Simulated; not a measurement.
# Pd5Tl4, PBE: a self-consistent calculation at fixed positions

Program: an electronic-structure code (development build), plane waves with its own PAW datasets. The system is an isolated atom, molecule or cluster in a periodic box.

## Input

Lengths are in Å, energies in eV and positions fractional. Keys for the starting density, mixing and convergence are left out.

```yaml
crystal:
  lattice:
    - [11.946767, 0.0, 0.0]
    - [0.0, 11.946767, 0.0]
    - [0.0, 0.0, 11.946767]
  atoms:
    - { symbol: Pd, position: [0.5, 0.334998407, 0.350818024], spin: 1 }
    - { symbol: Pd, position: [0.5, 0.5, 0.5], spin: 1 }
    - { symbol: Pd, position: [0.334998407, 0.5, 0.649181976], spin: 1 }
    - { symbol: Tl, position: [0.334998407, 0.5, 0.350818024] }
    - { symbol: Pd, position: [0.5, 0.665001593, 0.350818024], spin: 1 }
    - { symbol: Tl, position: [0.5, 0.334998407, 0.649181976] }
    - { symbol: Pd, position: [0.665001593, 0.5, 0.649181976], spin: 1 }
    - { symbol: Tl, position: [0.665001593, 0.5, 0.350818024] }
    - { symbol: Tl, position: [0.5, 0.665001593, 0.649181976] }
kpoints:
  mp_grid: { grid: [1, 1, 1], shift: [0.0, 0.0, 0.0] }
magnetization:
  spin_polarized: true
scf:
  occupations: { method: gaussian, width: 0.0241 }
hamiltonian:
  pseudopotentials: { kind: paw }
  xc: pbe
basis:
  ecutwfc: 420
```

## Result

- Free energy: -80632.2160 eV per cell, -8959.1351 eV per atom (its zero depends on the PAW datasets)
- Energy extrapolated to zero smearing: -80632.2160 eV per cell
- Valence electrons: 142
- k-points at the start of the run: 1
- Spin: collinear
- Total spin moment of the cell: about 4.0 μB

Electrons near each atom are the smooth valence density's integral over a sphere (radii in Å: Pd 1.40, Tl 1.40). The spheres may overlap, only waves up to 11 Å⁻¹ are summed, and the values aren't ionic charges. The spin moments are the program's own, from other spheres that don't overlap.

| Atom | Electrons | Spin moment, μB |
|---|---|---|
| Pd 1 | 17.12 | 0.28 |
| Pd 2 | 17.50 | 0.35 |
| Pd 3 | 17.12 | 0.28 |
| Tl 4 | 11.26 | 0.09 |
| Pd 5 | 17.12 | 0.28 |
| Tl 6 | 11.26 | 0.09 |
| Pd 7 | 17.12 | 0.28 |
| Tl 8 | 11.26 | 0.09 |
| Tl 9 | 11.26 | 0.09 |

Long-wave Fourier components of the smooth valence density, as its integral over the cell times exp(-iG·r), in electrons:

| h k l | d, Å | Re | Im |
|---|---|---|---|
| 0 0 1 | 11.947 | -88.2 | 0.00 |
| 0 1 0 | 11.947 | -108 | 0.00 |
| 1 0 0 | 11.947 | -108 | 0.00 |
| 0 1 1 | 8.448 | 68.5 | -4.02 |
| 0 1 -1 | 8.448 | 68.5 | 4.02 |
| 1 0 1 | 8.448 | 68.5 | 4.02 |
| 1 0 -1 | 8.448 | 68.5 | -4.02 |
| 1 1 0 | 8.448 | 75.7 | 0.00 |
| 1 -1 0 | 8.448 | 75.7 | 0.00 |
| 1 1 1 | 6.897 | -50.1 | 0.00 |
| 1 1 -1 | 6.897 | -50.1 | 0.00 |
| 1 -1 1 | 6.897 | -50.1 | 0.00 |
| 1 -1 -1 | 6.897 | -50.1 | 0.00 |
| 0 0 2 | 5.973 | -15.9 | 0.00 |

This state isn't known to be the ground state.
